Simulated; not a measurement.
# Fe2Rb2Se4, r2SCAN: a self-consistent calculation at fixed positions

Program: an electronic-structure code (development build), plane waves with its own PAW datasets. The cell is a known structure type with other elements put in, then strained and with its atoms displaced. It was generated, and needn't be a real material.

## Input

Lengths are in Å, energies in eV and positions fractional. Keys for the starting density, mixing and convergence are left out.

```yaml
crystal:
  lattice:
    - [3.62856, 5.919126, 0.012545]
    - [3.592406, -5.896854, -0.030052]
    - [2.04574, -0.012019, -5.070434]
  atoms:
    - { symbol: Fe, position: [0.000873, 0.012089, 0.738859], spin: 4.0 }
    - { symbol: Fe, position: [0.00618, 0.999169, 0.250064], spin: -4.0 }
    - { symbol: Rb, position: [0.352637, 0.641765, 0.760639] }
    - { symbol: Rb, position: [0.646891, 0.353301, 0.254564] }
    - { symbol: Se, position: [0.299931, 0.087459, 0.88923] }
    - { symbol: Se, position: [0.913638, 0.702568, 0.599168] }
    - { symbol: Se, position: [0.706035, 0.915184, 0.099285] }
    - { symbol: Se, position: [0.086008, 0.288981, 0.401247] }
kpoints:
  mp_grid: { grid: [3, 3, 4], shift: [0.0, 0.0, 0.0] }
magnetization:
  spin_polarized: true
scf:
  occupations: { method: cold, width: 0.0597 }
hamiltonian:
  pseudopotentials: { kind: paw }
  xc: r2scan
basis:
  ecutwfc: 500
```

## Result

- Free energy: -37447.0833 eV per cell, -4680.8854 eV per atom (its zero depends on the PAW datasets)
- Energy extrapolated to zero smearing: -37447.0833 eV per cell
- Valence electrons: 114
- k-points at the start of the run: 19
- Spin: collinear
- Total spin moment of the cell: about 0.0 μB

Electrons near each atom are the smooth valence density's integral over a sphere (radii in Å: Fe 1.40, Rb 1.40, Se 1.40). The spheres may overlap, only waves up to 11 Å⁻¹ are summed, and the values aren't ionic charges. The spin moments are the program's own, from other spheres that don't overlap.

| Atom | Electrons | Spin moment, μB |
|---|---|---|
| Fe 1 | 16.14 | 2.94 |
| Fe 2 | 16.06 | -2.99 |
| Rb 3 | 7.45 | 0.00 |
| Rb 4 | 7.46 | 0.00 |
| Se 5 | 15.25 | 0.01 |
| Se 6 | 15.27 | 0.00 |
| Se 7 | 15.26 | 0.00 |
| Se 8 | 15.43 | 0.01 |

Long-wave Fourier components of the smooth valence density, as the integral over the cell of the density times exp(-iG·r), in electrons:

| h k l | d, Å | Re | Im |
|---|---|---|---|
| 1 -1 0 | 5.908 | 39.8 | 0.14 |
| 1 0 0 | 5.843 | 36.5 | -0.46 |
| 0 1 0 | 5.801 | 36.9 | -1.54 |
| 0 0 1 | 5.065 | -1.36 | 0.79 |
| 0 1 1 | 4.651 | 7.84 | 0.81 |
| 1 0 1 | 4.648 | -8.97 | -0.29 |
| 1 -1 -1 | 3.859 | -18.7 | 1.28 |
| 1 -1 1 | 3.832 | 15.5 | 0.82 |
| 1 1 1 | 3.452 | 0.07 | 0.10 |
| 2 -1 0 | 3.406 | 26.5 | -0.04 |
| 1 -2 0 | 3.382 | 25.8 | 2.12 |
| 1 1 0 | 3.345 | -0.78 | -1.22 |
| 1 0 -1 | 3.329 | -36.3 | 0.68 |
| 0 1 -1 | 3.312 | 31.9 | 0.72 |

This state isn't known to be the ground state.
